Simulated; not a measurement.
# CoSiCu2Se4, r2SCAN: a self-consistent calculation at fixed positions

Program: an electronic-structure code (development build), plane waves with its own PAW datasets. The cell is a known structure type with other elements put in, then strained and with its atoms displaced. It was generated, and needn't be a real material.

## Input

Lengths are in Å, energies in eV and positions fractional. Keys for the starting density, mixing and convergence are left out.

```yaml
crystal:
  lattice:
    - [0.001327, 5.340686, 0.004456]
    - [5.29791, 0.001327, 0.015679]
    - [2.634256, 2.666641, -5.361305]
  atoms:
    - { symbol: Co, position: [0.004341, 0.984587, 0.027162] }
    - { symbol: Si, position: [0.500277, 0.475365, 0.016455] }
    - { symbol: Cu, position: [0.768341, 0.2777, 0.47982] }
    - { symbol: Cu, position: [0.230045, 0.747636, 0.515959] }
    - { symbol: Se, position: [0.392288, 0.424888, 0.731327] }
    - { symbol: Se, position: [0.586309, 0.157426, 0.240623] }
    - { symbol: Se, position: [0.871951, 0.836191, 0.759004] }
    - { symbol: Se, position: [0.162139, 0.623176, 0.244291] }
kpoints:
  mp_grid: { grid: [4, 4, 4], shift: [0.0, 0.5, 0.0] }
magnetization:
  spin_polarized: false
scf:
  occupations: { method: fermi_dirac }
  lower_state_search: "off"
hamiltonian:
  pseudopotentials: { kind: paw }
  xc: r2scan
basis:
  ecutwfc: 500
```

## Result

- Free energy: -40944.9729 eV per cell, -5118.1216 eV per atom (its zero depends on the PAW datasets)
- Energy extrapolated to zero smearing: -40944.8614 eV per cell
- Valence electrons: 123
- k-points at the start of the run: 32
- Spin: not polarised

Electrons near each atom are the smooth valence density's integral over a sphere (radii in Å: Co 1.39, Si 1.40, Cu 1.40, Se 1.40). The spheres may overlap, only waves up to 11 Å⁻¹ are summed, and the values aren't ionic charges.

| Atom | Electrons |
|---|---|
| Co 1 | 16.47 |
| Si 2 | 4.41 |
| Cu 3 | 18.66 |
| Cu 4 | 19.27 |
| Se 5 | 15.38 |
| Se 6 | 15.59 |
| Se 7 | 15.42 |
| Se 8 | 15.49 |

Long-wave Fourier components of the smooth valence density, as its integral over the cell times exp(-iG·r), in electrons:

| h k l | d, Å | Re | Im |
|---|---|---|---|
| 0 0 1 | 5.371 | -16.2 | -3.34 |
| 1 0 0 | 4.785 | 11.0 | -3.63 |
| 1 0 1 | 4.779 | 7.55 | 2.22 |
| 0 1 0 | 4.763 | 2.04 | 4.91 |
| 0 1 1 | 4.740 | 6.50 | -2.82 |
| 1 1 1 | 3.762 | -15.5 | 0.73 |
| 1 -1 0 | 3.760 | -15.3 | -7.31 |
| 1 1 0 | 3.089 | 46.3 | 41.7 |
| 1 -1 1 | 3.085 | 39.0 | 40.6 |
| 1 -1 -1 | 3.076 | 43.2 | -40.2 |
| 1 1 2 | 3.074 | 42.5 | -48.6 |
| 1 0 -1 | 2.977 | 10.4 | 0.21 |
| 0 1 -1 | 2.975 | 24.6 | 5.49 |
| 1 0 2 | 2.972 | 9.59 | 1.64 |

This state isn't known to be the ground state.
